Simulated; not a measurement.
# Fe2Ni4S8, PBE: a self-consistent calculation at fixed positions

Program: an electronic-structure code (development build), plane waves with its own PAW datasets. The cell is strained, with displaced atoms. It was generated, and needn't be a real material.

## Input

Lengths are in Å, energies in eV and positions fractional. Keys for the starting density, mixing and convergence are left out.

```yaml
crystal:
  lattice:
    - [-0.029105, 4.687373, 4.704467]
    - [4.829893, -0.241712, 4.917074]
    - [4.608953, 4.67904, -0.020772]
  atoms:
    - { symbol: Fe, position: [0.136984, 0.115065, 0.143987] }
    - { symbol: Fe, position: [0.858672, 0.88573, 0.872656] }
    - { symbol: Ni, position: [0.528364, 0.49984, 0.525857] }
    - { symbol: Ni, position: [0.010244, 0.523096, 0.497684] }
    - { symbol: Ni, position: [0.466362, 0.494826, 0.016445] }
    - { symbol: Ni, position: [0.508564, 0.004019, 0.515932] }
    - { symbol: S, position: [0.230452, 0.289386, 0.226687] }
    - { symbol: S, position: [0.250738, 0.767588, 0.754907] }
    - { symbol: S, position: [0.257105, 0.248835, 0.701789] }
    - { symbol: S, position: [0.751621, 0.276403, 0.738554] }
    - { symbol: S, position: [0.737823, 0.268031, 0.227527] }
    - { symbol: S, position: [0.739504, 0.755897, 0.731355] }
    - { symbol: S, position: [0.273566, 0.72909, 0.25243] }
    - { symbol: S, position: [0.689999, 0.752867, 0.318735] }
kpoints:
  mp_grid: { grid: [4, 3, 4], shift: [0.0, 0.0, 0.0] }
magnetization:
  spin_polarized: false
scf:
  occupations: { method: fermi_dirac }
  lower_state_search: "off"
hamiltonian:
  pseudopotentials: { kind: paw }
  xc: pbe
basis:
  ecutwfc: 420
```

## Result

- Free energy: -39538.9972 eV per cell, -2824.2141 eV per atom (its zero depends on the PAW datasets)
- Energy extrapolated to zero smearing: -39538.8359 eV per cell
- Valence electrons: 152
- k-points at the start of the run: 26
- Spin: not polarised

Electrons near each atom are the smooth valence density's integral over a sphere (radii in Å: Fe 1.40, Ni 1.38, S 1.32). The spheres may overlap, only waves up to 11 Å⁻¹ are summed, and the values aren't ionic charges.

| Atom | Electrons |
|---|---|
| Fe 1 | 16.22 |
| Fe 2 | 15.97 |
| Ni 3 | 18.12 |
| Ni 4 | 17.99 |
| Ni 5 | 18.07 |
| Ni 6 | 18.24 |
| S 7 | 5.71 |
| S 8 | 5.43 |
| S 9 | 5.49 |
| S 10 | 5.48 |
| S 11 | 5.34 |
| S 12 | 5.57 |
| S 13 | 5.42 |
| S 14 | 5.59 |

Long-wave Fourier components of the smooth valence density, as its integral over the cell times exp(-iG·r), in electrons:

| h k l | d, Å | Re | Im |
|---|---|---|---|
| 0 1 0 | 5.786 | -13.4 | 1.51 |
| 1 0 0 | 5.457 | -16.4 | -0.72 |
| 0 0 1 | 5.439 | -16.5 | 1.64 |
| 1 1 1 | 5.411 | 14.5 | 2.66 |
| 1 1 0 | 4.814 | -0.77 | 3.19 |
| 1 0 1 | 4.795 | -5.22 | -8.39 |
| 0 1 1 | 4.726 | -0.86 | -1.40 |
| 0 1 -1 | 3.480 | 24.2 | -4.66 |
| 1 -1 0 | 3.455 | 23.6 | 1.58 |
| 1 2 1 | 3.439 | -24.4 | -4.92 |
| 2 1 1 | 3.320 | -24.6 | -11.2 |
| 1 0 -1 | 3.310 | 25.7 | -3.21 |
| 1 1 2 | 3.284 | -25.3 | 3.82 |
| 1 2 0 | 2.982 | -41.7 | -4.62 |

This state isn't known to be the ground state.
